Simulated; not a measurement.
# Ru2In2As2O10, revPBE: a self-consistent calculation at fixed positions

Program: an electronic-structure code (development build), plane waves with its own PAW datasets. The cell is a known structure type with other elements put in, then strained and with its atoms displaced. It was generated, and needn't be a real material.

## Input

Lengths are in Å, energies in eV and positions fractional. Keys for the starting density, mixing and convergence are left out.

```yaml
crystal:
  lattice:
    - [6.75749, 0.271305, -0.106215]
    - [-2.224006, 6.35824, 0.058623]
    - [-0.649969, -1.921852, 4.597803]
  atoms:
    - { symbol: Ru, position: [0.362442, 0.739272, 0.830836] }
    - { symbol: Ru, position: [0.651658, 0.281436, 0.181834] }
    - { symbol: In, position: [0.239765, 0.957892, 0.415487] }
    - { symbol: In, position: [0.766413, 0.024942, 0.594317] }
    - { symbol: As, position: [0.188322, 0.400447, 0.14823] }
    - { symbol: As, position: [0.79896, 0.601418, 0.823378] }
    - { symbol: O, position: [0.506383, 0.058486, 0.786342] }
    - { symbol: O, position: [0.499413, 0.955552, 0.233232] }
    - { symbol: O, position: [0.239556, 0.627801, 0.424094] }
    - { symbol: O, position: [0.770983, 0.377423, 0.608679] }
    - { symbol: O, position: [0.237971, 0.422155, 0.875165] }
    - { symbol: O, position: [0.76609, 0.58456, 0.140555] }
    - { symbol: O, position: [0.908351, 0.204853, 0.095252] }
    - { symbol: O, position: [0.082455, 0.801076, 0.91314] }
    - { symbol: O, position: [0.337102, 0.26573, 0.250909] }
    - { symbol: O, position: [0.654239, 0.727365, 0.739512] }
kpoints:
  mp_grid: { grid: [3, 3, 4], shift: [0.5, 0.5, 0.0] }
magnetization:
  spin_polarized: false
scf:
  occupations: { method: fermi_dirac }
  lower_state_search: "off"
hamiltonian:
  pseudopotentials: { kind: paw }
  xc: revpbe
basis:
  ecutwfc: 420
```

## Result

- Free energy: -38369.4176 eV per cell, -2398.0886 eV per atom (its zero depends on the PAW datasets)
- Energy extrapolated to zero smearing: -38369.2710 eV per cell
- Valence electrons: 148
- k-points at the start of the run: 19
- Spin: not polarised

Electrons near each atom are the smooth valence density's integral over a sphere (radii in Å: Ru 1.40, In 1.40, As 1.40, O 0.95). The spheres may overlap, only waves up to 11 Å⁻¹ are summed, and the values aren't ionic charges.

| Atom | Electrons |
|---|---|
| Ru 1 | 15.50 |
| Ru 2 | 15.43 |
| In 3 | 11.46 |
| In 4 | 11.43 |
| As 5 | 17.59 |
| As 6 | 17.85 |
| O 7 | 5.73 |
| O 8 | 5.73 |
| O 9 | 6.00 |
| O 10 | 6.13 |
| O 11 | 6.02 |
| O 12 | 5.80 |
| O 13 | 5.67 |
| O 14 | 5.65 |
| O 15 | 5.82 |
| O 16 | 5.98 |

Long-wave Fourier components of the smooth valence density, as its integral over the cell times exp(-iG·r), in electrons:

| h k l | d, Å | Re | Im |
|---|---|---|---|
| 1 0 0 | 6.220 | -11.9 | 1.31 |
| 0 1 0 | 5.965 | -8.37 | 1.26 |
| 1 -1 0 | 5.396 | -21.4 | -0.04 |
| 0 0 1 | 4.594 | 15.8 | 1.35 |
| 0 1 -1 | 4.568 | 13.3 | -2.42 |
| 1 0 -1 | 4.303 | 17.5 | -0.72 |
| 1 -1 1 | 3.692 | -1.98 | 2.78 |
| 1 1 0 | 3.687 | -2.73 | -2.37 |
| 1 1 -1 | 3.672 | -18.3 | 1.20 |
| 1 -1 -1 | 3.332 | 7.59 | 0.38 |
| 2 -1 0 | 3.292 | 33.4 | 1.73 |
| 1 0 1 | 3.289 | -12.2 | -1.83 |
| 1 -2 0 | 3.178 | -17.0 | -0.18 |
| 0 1 1 | 3.115 | -48.5 | -1.57 |

This state isn't known to be the ground state.
